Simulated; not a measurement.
# ThTi2O6, PBE +U: a self-consistent calculation at fixed positions

Program: an electronic-structure code (development build), plane waves with its own PAW datasets. The cell matches entry 9006639 of the Crystallography Open Database, at 1.049 times its volume per atom.

## Input

Lengths are in Å, energies in eV and positions fractional. Keys for the starting density, mixing and convergence are left out.

```yaml
crystal:
  lattice:
    - [4.98555405, 1.94199878, 0.0]
    - [4.98555405, -1.94199878, 0.0]
    - [3.44377121, 0.0, -6.25900903]
  atoms:
    - { symbol: Th, position: [0.0, 0.0, 0.0] }
    - { symbol: Ti, position: [0.8236, 0.8236, 0.6052] }
    - { symbol: Ti, position: [0.1764, 0.1764, 0.3948] }
    - { symbol: O, position: [0.98, 0.98, 0.685] }
    - { symbol: O, position: [0.02, 0.02, 0.315] }
    - { symbol: O, position: [0.66, 0.66, 0.885] }
    - { symbol: O, position: [0.34, 0.34, 0.115] }
    - { symbol: O, position: [0.283, 0.283, 0.59] }
    - { symbol: O, position: [0.717, 0.717, 0.41] }
kpoints:
  mp_grid: { grid: [5, 5, 3], shift: [0.5, 0.5, 0.0] }
magnetization:
  spin_polarized: true
scf:
  occupations: { method: fermi_dirac, width: 0.076 }
hamiltonian:
  pseudopotentials: { kind: paw }
  xc: pbe
  hubbard:
    projectors: all-electron-ortho-atomic
    sites: [{ species: Ti, l: d, u_eff: 1.3 }]
basis:
  ecutwfc: 420
```

## Result

- Free energy: -21650.4590 eV per cell, -2405.6066 eV per atom (its zero depends on the PAW datasets)
- Energy extrapolated to zero smearing: -21650.4590 eV per cell
- Valence electrons: 72
- k-points at the start of the run: 24
- Spin: collinear, with every site's spin moment under 0.01 μB

Electrons near each atom are the smooth valence density's integral over a sphere (radii in Å: Th 1.40, Ti 1.40, O 0.95). The spheres may overlap, only waves up to 11 Å⁻¹ are summed, and the values aren't ionic charges.

| Atom | Electrons |
|---|---|
| Th 1 | 8.54 |
| Ti 2 | 11.78 |
| Ti 3 | 11.78 |
| O 4 | 5.75 |
| O 5 | 5.75 |
| O 6 | 5.74 |
| O 7 | 5.74 |
| O 8 | 5.72 |
| O 9 | 5.72 |

Long-wave Fourier components of the smooth valence density, as its integral over the cell times exp(-iG·r), in electrons:

| h k l | d, Å | Re | Im |
|---|---|---|---|
| 0 0 1 | 6.259 | -13.0 | 0.00 |
| 1 1 1 | 4.841 | 9.46 | 0.00 |
| 1 1 0 | 4.368 | -8.05 | 0.00 |
| 0 1 0 | 3.549 | 14.7 | 0.00 |
| 1 0 0 | 3.549 | 14.7 | 0.00 |
| 1 1 2 | 3.451 | 18.1 | 0.00 |
| 0 1 1 | 3.385 | -16.7 | 0.00 |
| 1 0 1 | 3.385 | -16.7 | 0.00 |
| 0 0 2 | 3.130 | 6.50 | 0.00 |
| 1 1 -1 | 2.972 | 16.6 | 0.00 |
| 0 1 -1 | 2.857 | 2.09 | 0.00 |
| 1 0 -1 | 2.857 | 2.09 | 0.00 |
| 0 1 2 | 2.615 | -4.92 | 0.00 |
| 1 0 2 | 2.615 | -4.92 | 0.00 |

This state isn't known to be the ground state.
